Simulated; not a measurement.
# S4Cu2, PBEsol with spin-orbit coupling: a self-consistent calculation at fixed positions

Program: an electronic-structure code (development build), plane waves with its own PAW datasets. The cell is a known structure type with other elements put in, at an estimated volume. It was generated, and needn't be a real material.

## Input

Lengths are in Å, energies in eV and positions fractional. Keys for the starting density, mixing and convergence are left out.

```yaml
crystal:
  lattice:
    - [0.0, 3.16883154, 0.0]
    - [3.16883154, 0.0, 0.0]
    - [3.16883253, 3.16883253, -11.1309535]
  atoms:
    - { symbol: S, position: [0.34, 0.34, 0.16] }
    - { symbol: S, position: [0.34, 0.34, 0.66] }
    - { symbol: S, position: [0.66, 0.66, 0.34] }
    - { symbol: S, position: [0.66, 0.66, 0.84] }
    - { symbol: Cu, position: [0.0, 0.0, 0.0], spin: 1, spin_axis: [0.26409, 0.26409, -0.92764] }
    - { symbol: Cu, position: [0.0, 0.0, 0.5], spin: 1, spin_axis: [0.26409, 0.26409, -0.92764] }
kpoints:
  mp_grid: { grid: [6, 6, 2], shift: [0.5, 0.5, 0.5] }
magnetization:
  noncollinear: true
  spin_orbit: true
scf:
  occupations: { method: fermi_dirac }
hamiltonian:
  pseudopotentials: { kind: paw_fr }
  xc: pbesol
basis:
  ecutwfc: 420
```

## Result

- Free energy: -16712.8938 eV per cell, -2785.4823 eV per atom (its zero depends on the PAW datasets)
- Energy extrapolated to zero smearing: -16712.7973 eV per cell
- Valence electrons: 62
- k-points at the start of the run: 21
- Spin: spinor wavefunctions, with every site's spin moment under 0.01 μB

Electrons near each atom are the smooth valence density's integral over a sphere (radii in Å: S 1.32, Cu 1.40). The spheres may overlap, only waves up to 11 Å⁻¹ are summed, and the values aren't ionic charges.

| Atom | Electrons |
|---|---|
| S 1 | 4.85 |
| S 2 | 4.85 |
| S 3 | 4.85 |
| S 4 | 4.85 |
| Cu 5 | 18.00 |
| Cu 6 | 18.00 |

Long-wave Fourier components of the smooth valence density, as its integral over the cell times exp(-iG·r), in electrons:

| h k l | d, Å | Re | Im |
|---|---|---|---|
| 0 0 2 | 5.566 | 26.7 | 0.00 |
| 0 1 2 | 3.048 | 23.7 | 0.00 |
| 1 0 2 | 3.048 | 23.7 | 0.00 |
| 0 1 0 | 3.048 | 23.7 | 0.00 |
| 1 0 0 | 3.048 | 23.7 | 0.00 |
| 0 0 4 | 2.783 | 22.4 | 0.00 |
| 0 1 4 | 2.410 | 31.9 | 0.00 |
| 1 0 4 | 2.410 | 31.9 | 0.00 |
| 0 1 -2 | 2.410 | 31.9 | 0.00 |
| 1 0 -2 | 2.410 | 31.9 | 0.00 |
| 1 -1 0 | 2.241 | 29.6 | 0.00 |
| 1 1 2 | 2.241 | 29.6 | 0.00 |
| 1 1 4 | 2.079 | 21.9 | 0.00 |
| 1 -1 2 | 2.079 | 21.9 | 0.00 |

This state isn't known to be the ground state.
